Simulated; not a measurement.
# Cd4Pd4Eu4, a composed functional: a self-consistent calculation at fixed positions

Program: an electronic-structure code (development build), plane waves with its own PAW datasets. The cell is strained, with displaced atoms. It was generated, and needn't be a real material.

## Input

Lengths are in Å, energies in eV and positions fractional. Keys for the starting density, mixing and convergence are left out.

```yaml
crystal:
  lattice:
    - [7.6096, 0.063106, -0.004967]
    - [0.037209, 4.488333, -0.032037]
    - [-0.005752, -0.062915, 8.894722]
  atoms:
    - { symbol: Cd, position: [0.134062, 0.251481, 0.056485] }
    - { symbol: Cd, position: [0.360303, 0.757948, 0.556525] }
    - { symbol: Cd, position: [0.634641, 0.234583, 0.432417] }
    - { symbol: Cd, position: [0.861531, 0.755821, 0.9307] }
    - { symbol: Pd, position: [0.277169, 0.253779, 0.37683] }
    - { symbol: Pd, position: [0.219012, 0.722344, 0.878436] }
    - { symbol: Pd, position: [0.753893, 0.241561, 0.119117] }
    - { symbol: Pd, position: [0.730377, 0.740004, 0.604902] }
    - { symbol: Eu, position: [0.032117, 0.243542, 0.671476] }
    - { symbol: Eu, position: [0.483992, 0.73114, 0.184565] }
    - { symbol: Eu, position: [0.518065, 0.228691, 0.823339] }
    - { symbol: Eu, position: [0.961347, 0.779305, 0.313233] }
kpoints:
  mp_grid: { grid: [3, 4, 2], shift: [0.5, 0.0, 0.0] }
magnetization:
  spin_polarized: false
scf:
  occupations: { method: fermi_dirac }
  lower_state_search: "off"
hamiltonian:
  pseudopotentials: { kind: paw }
  xc: { exchange: pbe, correlation: pbe }
basis:
  ecutwfc: 420
```

## Result

- Free energy: -95955.5824 eV per cell, -7996.2985 eV per atom (its zero depends on the PAW datasets)
- Energy extrapolated to zero smearing: -95953.7565 eV per cell
- Valence electrons: 220
- k-points at the start of the run: 14
- Spin: not polarised

Electrons near each atom are the smooth valence density's integral over a sphere (radii in Å: Cd 1.40, Pd 1.40, Eu 1.40). The spheres may overlap, only waves up to 11 Å⁻¹ are summed, and the values aren't ionic charges.

| Atom | Electrons |
|---|---|
| Cd 1 | 18.75 |
| Cd 2 | 18.77 |
| Cd 3 | 18.81 |
| Cd 4 | 18.76 |
| Pd 5 | 17.22 |
| Pd 6 | 17.22 |
| Pd 7 | 17.22 |
| Pd 8 | 17.20 |
| Eu 9 | 14.66 |
| Eu 10 | 14.67 |
| Eu 11 | 14.65 |
| Eu 12 | 14.67 |

Long-wave Fourier components of the smooth valence density, as its integral over the cell times exp(-iG·r), in electrons:

| h k l | d, Å | Re | Im |
|---|---|---|---|
| 0 0 1 | 8.894 | -1.21 | -2.08 |
| 1 0 0 | 7.609 | -1.68 | 1.19 |
| 1 0 -1 | 5.785 | 21.3 | -4.21 |
| 1 0 1 | 5.779 | 28.9 | 3.92 |
| 0 1 0 | 4.487 | 2.86 | -0.34 |
| 0 0 2 | 4.447 | 20.1 | 3.26 |
| 0 1 -1 | 4.029 | 16.1 | -0.28 |
| 0 1 1 | 3.984 | -21.9 | -3.14 |
| 1 1 0 | 3.894 | -1.89 | 7.01 |
| 1 0 -2 | 3.841 | -14.7 | 1.23 |
| 1 -1 0 | 3.838 | 3.56 | 1.72 |
| 1 0 2 | 3.837 | 15.3 | -0.53 |
| 2 0 0 | 3.804 | -18.4 | -3.00 |
| 1 1 -1 | 3.584 | -0.80 | 8.56 |

This state isn't known to be the ground state.
